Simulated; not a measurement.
# La, a composed functional: a self-consistent calculation at fixed positions

Program: an electronic-structure code (development build), plane waves with its own PAW datasets. The cell is a known structure type with other elements put in, at an estimated volume. It was generated, and needn't be a real material.

## Input

Lengths are in Å, energies in eV and positions fractional. Keys for the starting density, mixing and convergence are left out.

```yaml
crystal:
  lattice:
    - [-2.30628, 2.30628, 2.30628]
    - [2.30628, -2.30628, 2.30628]
    - [2.30628, 2.30628, -2.30628]
  atoms:
    - { symbol: La, position: [0.0, 0.0, 0.0] }
kpoints:
  mp_grid: { grid: [3, 3, 3], shift: [0, 0, 0] }
magnetization:
  spin_polarized: false
scf:
  occupations: { method: fermi_dirac, width: 0.0396 }
hamiltonian:
  pseudopotentials: { kind: paw }
  xc:
    exchange: pbe
    correlation: pbe
    exx: { coeff: 0.25, omega: 0.259 }
basis:
  ecutwfc: 420
```

## Result

The hybrid ran on the mesh above. Its free energy and density were then corrected to a 6×6×6 mesh, by adding the change that a PBE run showed between the two meshes.

- Free energy: -6254.2310 eV per cell, -6254.2310 eV per atom (its zero depends on the PAW datasets)
- Valence electrons: 11
- k-points at the start of the run: 4
- Spin: not polarised

Electrons near each atom are the smooth valence density's integral over a sphere (radii in Å: La 1.40). The spheres may overlap, only waves up to 11 Å⁻¹ are summed, and the values aren't ionic charges.

| Atom | Electrons |
|---|---|
| La 1 | 8.06 |

Long-wave Fourier components of the smooth valence density, as its integral over the cell times exp(-iG·r), in electrons:

| h k l | d, Å | Re | Im |
|---|---|---|---|
| 0 0 1 | 3.262 | 4.41 | 0.00 |
| 0 1 0 | 3.262 | 4.41 | 0.00 |
| 0 1 -1 | 3.262 | 4.41 | 0.00 |
| 1 0 0 | 3.262 | 4.41 | 0.00 |
| 1 0 -1 | 3.262 | 4.41 | 0.00 |
| 1 -1 0 | 3.262 | 4.41 | 0.00 |
| 1 1 -1 | 2.306 | 2.40 | 0.00 |
| 1 -1 1 | 2.306 | 2.40 | 0.00 |
| 1 -1 -1 | 2.306 | 2.40 | 0.00 |
| 0 2 -1 | 1.883 | 1.10 | 0.00 |
| 1 1 0 | 1.883 | 1.10 | 0.00 |
| 1 1 -2 | 1.883 | 1.10 | 0.00 |
| 2 0 -1 | 1.883 | 1.10 | 0.00 |
| 0 1 1 | 1.883 | 1.10 | 0.00 |

This state isn't known to be the ground state.
